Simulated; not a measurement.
# Zn4Mg2Ga2, PBE0: a self-consistent calculation at fixed positions

Program: an electronic-structure code (development build), plane waves with its own PAW datasets. The cell is a known structure type with other elements put in, then strained and with its atoms displaced. It was generated, and needn't be a real material.

## Input

Lengths are in Å, energies in eV and positions fractional. Keys for the starting density, mixing and convergence are left out.

```yaml
crystal:
  lattice:
    - [2.11513, 3.656338, 6.6e-05]
    - [-2.111644, 3.654325, -0.006386]
    - [0.012518, -0.007079, 8.184687]
  atoms:
    - { symbol: Zn, position: [0.358477, 0.321348, 0.109423] }
    - { symbol: Zn, position: [0.730075, 0.671371, 0.614354] }
    - { symbol: Zn, position: [0.391412, 0.264105, 0.391096] }
    - { symbol: Zn, position: [0.737512, 0.670352, 0.915969] }
    - { symbol: Mg, position: [0.677799, 0.639085, 0.224921] }
    - { symbol: Mg, position: [0.33863, 0.320479, 0.711208] }
    - { symbol: Ga, position: [0.984059, 0.006967, 0.98676] }
    - { symbol: Ga, position: [0.981806, 0.976572, 0.475055] }
kpoints:
  mp_grid: { grid: [3, 3, 2], shift: [0, 0, 0] }
magnetization:
  spin_polarized: false
scf:
  occupations: { method: gaussian, width: 0.0286 }
hamiltonian:
  pseudopotentials: { kind: paw }
  xc: pbe0
basis:
  ecutwfc: 420
```

## Result

The hybrid ran on the mesh above. Its free energy and density were then corrected to a 5×5×3 mesh, by adding the change that a PBE run showed between the two meshes.

- Free energy: -24689.4203 eV per cell, -3086.1775 eV per atom (its zero depends on the PAW datasets)
- Valence electrons: 94
- k-points at the start of the run: 10
- Spin: not polarised

Electrons near each atom are the smooth valence density's integral over a sphere (radii in Å: Zn 1.40, Mg 1.40, Ga 1.40). The spheres may overlap, only waves up to 11 Å⁻¹ are summed, and the values aren't ionic charges.

| Atom | Electrons |
|---|---|
| Zn 1 | 11.62 |
| Zn 2 | 11.57 |
| Zn 3 | 11.69 |
| Zn 4 | 11.68 |
| Mg 5 | 9.16 |
| Mg 6 | 9.10 |
| Ga 7 | 12.25 |
| Ga 8 | 12.25 |

Long-wave Fourier components of the smooth valence density, as its integral over the cell times exp(-iG·r), in electrons:

| h k l | d, Å | Re | Im |
|---|---|---|---|
| 0 0 1 | 8.185 | 0.54 | -2.25 |
| 0 0 2 | 4.092 | 15.5 | -2.49 |
| 1 0 0 | 3.661 | -2.44 | 7.99 |
| 0 1 0 | 3.658 | -2.01 | -1.32 |
| 1 1 0 | 3.655 | -12.2 | 8.28 |
| 1 0 1 | 3.344 | -3.80 | 8.16 |
| 0 1 -1 | 3.344 | 4.89 | 3.33 |
| 1 1 -1 | 3.340 | -2.53 | 0.22 |
| 1 0 -1 | 3.340 | 7.38 | -3.14 |
| 1 1 1 | 3.335 | 4.18 | -8.89 |
| 0 1 1 | 3.335 | -10.3 | 1.20 |
| 0 1 -2 | 2.732 | 20.0 | -7.24 |
| 1 0 2 | 2.731 | 18.4 | 9.85 |
| 1 1 -2 | 2.728 | 16.7 | -2.76 |

This state isn't known to be the ground state.
